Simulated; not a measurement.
# EuF2, r2SCAN: a self-consistent calculation at fixed positions

Program: an electronic-structure code (development build), plane waves with its own PAW datasets. The cell is a known structure type with other elements put in, at an estimated volume. It was generated, and needn't be a real material.

## Input

Lengths are in Å, energies in eV and positions fractional. Keys for the starting density, mixing and convergence are left out.

```yaml
crystal:
  lattice:
    - [0.0, 2.9419743, 2.9419743]
    - [2.9419743, 0.0, 2.9419743]
    - [2.9419743, 2.9419743, 0.0]
  atoms:
    - { symbol: Eu, position: [0.0, 0.0, 0.0], spin: 7.0 }
    - { symbol: F, position: [0.25, 0.25, 0.25] }
    - { symbol: F, position: [0.75, 0.75, 0.75] }
kpoints:
  mp_grid: { grid: [5, 5, 5], shift: [0.0, 0.0, 0.0] }
magnetization:
  spin_polarized: true
scf:
  occupations: { method: fermi_dirac }
hamiltonian:
  pseudopotentials: { kind: paw }
  xc: r2scan
basis:
  ecutwfc: 500
```

## Result

- Free energy: -10406.1914 eV per cell, -3468.7305 eV per atom (its zero depends on the PAW datasets)
- Energy extrapolated to zero smearing: -10406.1869 eV per cell
- Valence electrons: 31
- k-points at the start of the run: 10
- Spin: collinear
- Total spin moment of the cell: about 7.0 μB

Electrons near each atom are the smooth valence density's integral over a sphere (radii in Å: Eu 1.40, F 0.96). The spheres may overlap, only waves up to 11 Å⁻¹ are summed, and the values aren't ionic charges. The spin moments are the program's own, from other spheres that don't overlap.

| Atom | Electrons | Spin moment, μB |
|---|---|---|
| Eu 1 | 14.82 | 6.79 |
| F 2 | 6.74 | -0.01 |
| F 3 | 6.74 | -0.01 |

Long-wave Fourier components of the smooth valence density, as its integral over the cell times exp(-iG·r), in electrons:

| h k l | d, Å | Re | Im |
|---|---|---|---|
| 0 0 1 | 3.397 | 10.9 | 0.00 |
| 0 1 0 | 3.397 | 10.9 | 0.00 |
| 1 0 0 | 3.397 | 10.9 | 0.00 |
| 1 1 1 | 3.397 | 10.9 | 0.00 |
| 0 1 1 | 2.942 | -1.32 | 0.00 |
| 1 0 1 | 2.942 | -1.32 | 0.00 |
| 1 1 0 | 2.942 | -1.32 | 0.00 |
| 1 2 1 | 2.080 | 14.9 | 0.00 |
| 2 1 1 | 2.080 | 14.9 | 0.00 |
| 0 1 -1 | 2.080 | 14.9 | 0.00 |
| 1 0 -1 | 2.080 | 14.9 | 0.00 |
| 1 1 2 | 2.080 | 14.9 | 0.00 |
| 1 -1 0 | 2.080 | 14.9 | 0.00 |
| 0 1 2 | 1.774 | 4.92 | 0.00 |

This state isn't known to be the ground state.
